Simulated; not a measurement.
# Rh3Pb3, PBE: a self-consistent calculation at fixed positions

Program: an electronic-structure code (development build), plane waves with its own PAW datasets. The cell is strained, with displaced atoms. It was generated, and needn't be a real material.

## Input

Lengths are in Å, energies in eV and positions fractional. Keys for the starting density, mixing and convergence are left out.

```yaml
crystal:
  lattice:
    - [2.751278, 4.621301, -0.093852]
    - [-3.062947, 4.801243, 0.135882]
    - [-0.179158, 0.018924, 4.422451]
  atoms:
    - { symbol: Rh, position: [0.501016, 0.516719, 0.003179] }
    - { symbol: Rh, position: [0.502451, 0.000526, 0.985657] }
    - { symbol: Rh, position: [0.019128, 0.521537, 0.003449] }
    - { symbol: Pb, position: [0.329331, 0.340695, 0.527298] }
    - { symbol: Pb, position: [0.674272, 0.670879, 0.485679] }
    - { symbol: Pb, position: [0.019535, 0.996144, 0.026499] }
kpoints:
  mp_grid: { grid: [4, 4, 4], shift: [0.5, 0.5, 0.5] }
magnetization:
  spin_polarized: false
scf:
  occupations: { method: fermi_dirac }
  lower_state_search: "off"
hamiltonian:
  pseudopotentials: { kind: paw }
  xc: pbe
basis:
  ecutwfc: 420
```

## Result

- Free energy: -54927.4230 eV per cell, -9154.5705 eV per atom (its zero depends on the PAW datasets)
- Energy extrapolated to zero smearing: -54927.3699 eV per cell
- Valence electrons: 93
- k-points at the start of the run: 32
- Spin: not polarised

Electrons near each atom are the smooth valence density's integral over a sphere (radii in Å: Rh 1.40, Pb 1.40). The spheres may overlap, only waves up to 11 Å⁻¹ are summed, and the values aren't ionic charges.

| Atom | Electrons |
|---|---|
| Rh 1 | 16.47 |
| Rh 2 | 16.44 |
| Rh 3 | 16.47 |
| Pb 4 | 12.28 |
| Pb 5 | 12.25 |
| Pb 6 | 12.12 |

Long-wave Fourier components of the smooth valence density, as its integral over the cell times exp(-iG·r), in electrons:

| h k l | d, Å | Re | Im |
|---|---|---|---|
| 0 1 0 | 5.078 | -14.4 | 4.07 |
| 1 0 0 | 4.798 | -13.6 | -2.57 |
| 1 1 0 | 4.704 | -14.2 | 1.73 |
| 0 0 1 | 4.412 | 30.8 | -0.20 |
| 0 1 1 | 3.457 | 7.20 | 2.39 |
| 1 0 -1 | 3.355 | 2.46 | 0.46 |
| 1 1 1 | 3.226 | 3.33 | -1.90 |
| 0 1 -1 | 3.217 | 2.93 | 2.73 |
| 1 1 -1 | 3.210 | 7.09 | 3.30 |
| 1 0 1 | 3.150 | 5.43 | -4.87 |
| 1 -1 0 | 2.896 | 10.9 | 0.30 |
| 1 2 0 | 2.834 | 10.1 | -3.16 |
| 2 1 0 | 2.687 | 10.5 | 2.21 |
| 0 2 0 | 2.539 | 27.1 | -3.72 |

This state isn't known to be the ground state.
